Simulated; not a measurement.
# W4Se8, PBE: a self-consistent calculation at fixed positions

Program: an electronic-structure code (development build), plane waves with its own PAW datasets. The cell is a known structure type with other elements put in, then strained and with its atoms displaced. It was generated, and needn't be a real material.

## Input

Lengths are in Å, energies in eV and positions fractional. Keys for the starting density, mixing and convergence are left out.

```yaml
crystal:
  lattice:
    - [5.884524, 0.062373, 0.087612]
    - [0.062373, 5.987557, -0.117812]
    - [0.087612, -0.117812, 6.100163]
  atoms:
    - { symbol: W, position: [0.991657, 0.006289, 0.003009] }
    - { symbol: W, position: [0.519719, 0.009432, 0.524068] }
    - { symbol: W, position: [0.503772, 0.533655, 0.000722] }
    - { symbol: W, position: [0.033913, 0.501635, 0.4894] }
    - { symbol: Se, position: [0.399736, 0.40604, 0.346458] }
    - { symbol: Se, position: [0.094539, 0.614664, 0.886373] }
    - { symbol: Se, position: [0.900923, 0.118482, 0.627145] }
    - { symbol: Se, position: [0.595466, 0.887991, 0.129633] }
    - { symbol: Se, position: [0.592952, 0.632451, 0.610188] }
    - { symbol: Se, position: [0.879813, 0.388835, 0.109822] }
    - { symbol: Se, position: [0.111629, 0.868324, 0.398782] }
    - { symbol: Se, position: [0.366542, 0.125737, 0.851284] }
kpoints:
  mp_grid: { grid: [3, 3, 3], shift: [0.0, 0.0, 0.5] }
magnetization:
  spin_polarized: false
scf:
  occupations: { method: fermi_dirac }
  lower_state_search: "off"
hamiltonian:
  pseudopotentials: { kind: paw }
  xc: pbe
basis:
  ecutwfc: 420
```

## Result

- Free energy: -85286.2450 eV per cell, -7107.1871 eV per atom (its zero depends on the PAW datasets)
- Energy extrapolated to zero smearing: -85286.0327 eV per cell
- Valence electrons: 184
- k-points at the start of the run: 14
- Spin: not polarised

Electrons near each atom are the smooth valence density's integral over a sphere (radii in Å: W 1.40, Se 1.40). The spheres may overlap, only waves up to 11 Å⁻¹ are summed, and the values aren't ionic charges.

| Atom | Electrons |
|---|---|
| W 1 | 12.64 |
| W 2 | 12.82 |
| W 3 | 12.80 |
| W 4 | 12.71 |
| Se 5 | 15.57 |
| Se 6 | 15.44 |
| Se 7 | 15.48 |
| Se 8 | 15.46 |
| Se 9 | 15.41 |
| Se 10 | 15.50 |
| Se 11 | 15.45 |
| Se 12 | 15.49 |

Long-wave Fourier components of the smooth valence density, as its integral over the cell times exp(-iG·r), in electrons:

| h k l | d, Å | Re | Im |
|---|---|---|---|
| 0 0 1 | 6.095 | -0.31 | 1.22 |
| 0 1 0 | 5.983 | -1.78 | 4.27 |
| 1 0 0 | 5.882 | -0.27 | -2.32 |
| 0 1 -1 | 4.356 | -5.99 | -9.51 |
| 1 0 1 | 4.297 | 3.85 | 5.57 |
| 1 1 0 | 4.241 | 1.62 | -1.06 |
| 0 1 1 | 4.188 | -0.71 | 4.69 |
| 1 0 -1 | 4.170 | -0.04 | -0.33 |
| 1 -1 0 | 4.149 | 0.23 | 6.03 |
| 1 -1 1 | 3.510 | -1.82 | -1.06 |
| 1 1 -1 | 3.492 | -9.20 | -0.78 |
| 1 1 1 | 3.471 | -3.26 | -8.15 |
| 1 -1 -1 | 3.355 | -5.55 | -2.46 |
| 0 0 2 | 3.047 | 30.3 | -2.98 |

This state isn't known to be the ground state.
